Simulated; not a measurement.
# AuPd2, a composed functional: a self-consistent calculation at fixed positions

Program: an electronic-structure code (development build), plane waves with its own PAW datasets. The cell is a known structure type with other elements put in, then strained and with its atoms displaced. It was generated, and needn't be a real material.

## Input

Lengths are in Å, energies in eV and positions fractional. Keys for the starting density, mixing and convergence are left out.

```yaml
crystal:
  lattice:
    - [0.071173, 2.942323, 2.893919]
    - [3.064777, 0.002812, 2.96228]
    - [2.959586, 2.905494, 0.108003]
  atoms:
    - { symbol: Au, position: [0.991237, 0.133764, 0.951277] }
    - { symbol: Pd, position: [0.168126, 0.297114, 0.269409] }
    - { symbol: Pd, position: [0.689065, 0.845676, 0.783126] }
kpoints:
  mp_grid: { grid: [5, 5, 6], shift: [0.0, 0.0, 0.0] }
magnetization:
  spin_polarized: false
scf:
  occupations: { method: fermi_dirac }
  lower_state_search: "off"
hamiltonian:
  pseudopotentials: { kind: paw }
  xc:
    exchange: { pbe: { weight: 1.0, kappa: 0.48, mu: 0.1115 } }
    correlation: pbesol
basis:
  ecutwfc: 420
```

## Result

- Free energy: -26767.0395 eV per cell, -8922.3465 eV per atom (its zero depends on the PAW datasets)
- Energy extrapolated to zero smearing: -26766.9775 eV per cell
- Valence electrons: 55
- k-points at the start of the run: 76
- Spin: not polarised

Electrons near each atom are the smooth valence density's integral over a sphere (radii in Å: Au 1.40, Pd 1.40). The spheres may overlap, only waves up to 11 Å⁻¹ are summed, and the values aren't ionic charges.

| Atom | Electrons |
|---|---|
| Au 1 | 18.52 |
| Pd 2 | 17.69 |
| Pd 3 | 17.55 |

Long-wave Fourier components of the smooth valence density, as its integral over the cell times exp(-iG·r), in electrons:

| h k l | d, Å | Re | Im |
|---|---|---|---|
| 1 1 1 | 3.445 | 4.97 | -4.89 |
| 0 1 0 | 3.439 | 12.2 | -11.3 |
| 1 0 0 | 3.335 | 14.1 | 1.42 |
| 0 0 1 | 3.279 | 13.0 | 3.60 |
| 0 1 1 | 2.972 | -8.51 | 7.12 |
| 1 0 1 | 2.922 | -11.0 | -2.30 |
| 1 1 0 | 2.870 | -13.9 | -7.95 |
| 1 2 1 | 2.130 | 14.0 | -16.0 |
| 1 -1 0 | 2.097 | 14.6 | 18.2 |
| 1 1 2 | 2.071 | 21.4 | -6.09 |
| 2 1 1 | 2.062 | 20.8 | 1.06 |
| 0 1 -1 | 2.033 | 17.4 | -10.8 |
| 1 0 -1 | 2.005 | 19.0 | 6.81 |
| 0 2 1 | 1.818 | -0.99 | -1.97 |

This state isn't known to be the ground state.
